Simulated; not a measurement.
# Rh2AlMn, r2SCAN +U: a self-consistent calculation at fixed positions

Program: an electronic-structure code (development build), plane waves with its own PAW datasets. The cell is a known structure type with other elements put in, at an estimated volume. It was generated, and needn't be a real material.

## Input

Lengths are in Å, energies in eV and positions fractional. Keys for the starting density, mixing and convergence are left out.

```yaml
crystal:
  lattice:
    - [0.0, 2.86855, 2.86855]
    - [2.86855, 0.0, 2.86855]
    - [2.86855, 2.86855, 0.0]
  atoms:
    - { symbol: Rh, position: [0.25, 0.25, 0.25] }
    - { symbol: Rh, position: [0.75, 0.75, 0.75] }
    - { symbol: Al, position: [0.5, 0.5, 0.5] }
    - { symbol: Mn, position: [0.0, 0.0, 0.0] }
kpoints:
  mp_grid: { grid: [5, 5, 5], shift: [0.0, 0.0, 0.0] }
magnetization:
  spin_polarized: false
scf:
  occupations: { method: gaussian, width: 0.1683 }
  lower_state_search: "off"
hamiltonian:
  pseudopotentials: { kind: paw }
  xc: r2scan
  hubbard:
    projectors: all-electron-ortho-atomic
    sites: [{ species: Mn, l: d, u_eff: 6.68 }]
basis:
  ecutwfc: 500
```

## Result

- Free energy: -17270.3208 eV per cell, -4317.5802 eV per atom (its zero depends on the PAW datasets)
- Energy extrapolated to zero smearing: -17270.3143 eV per cell
- Valence electrons: 52
- k-points at the start of the run: 10
- Spin: not polarised

Electrons near each atom are the smooth valence density's integral over a sphere (radii in Å: Rh 1.40, Al 1.40, Mn 1.40). The spheres may overlap, only waves up to 11 Å⁻¹ are summed, and the values aren't ionic charges.

| Atom | Electrons |
|---|---|
| Rh 1 | 16.82 |
| Rh 2 | 16.82 |
| Al 3 | 3.01 |
| Mn 4 | 15.11 |

Eigenvalues of the Hubbard occupation matrices (for one spin):

- Mn 4 3d: 0.27 0.27 0.27 0.98 0.98

Long-wave Fourier components of the smooth valence density, as its integral over the cell times exp(-iG·r), in electrons:

| h k l | d, Å | Re | Im |
|---|---|---|---|
| 0 0 1 | 3.312 | 10.2 | 0.00 |
| 0 1 0 | 3.312 | 10.2 | 0.00 |
| 1 0 0 | 3.312 | 10.2 | 0.00 |
| 1 1 1 | 3.312 | 10.2 | 0.00 |
| 0 1 1 | 2.869 | -10.1 | 0.00 |
| 1 0 1 | 2.869 | -10.1 | 0.00 |
| 1 1 0 | 2.869 | -10.1 | 0.00 |
| 1 2 1 | 2.028 | 21.0 | 0.00 |
| 2 1 1 | 2.028 | 21.0 | 0.00 |
| 0 1 -1 | 2.028 | 21.0 | 0.00 |
| 1 0 -1 | 2.028 | 21.0 | 0.00 |
| 1 1 2 | 2.028 | 21.0 | 0.00 |
| 1 -1 0 | 2.028 | 21.0 | 0.00 |
| 0 1 2 | 1.730 | 6.55 | 0.00 |

A later search on this cell and these settings reached a state 98 meV per atom lower, so the state above isn't the ground state.
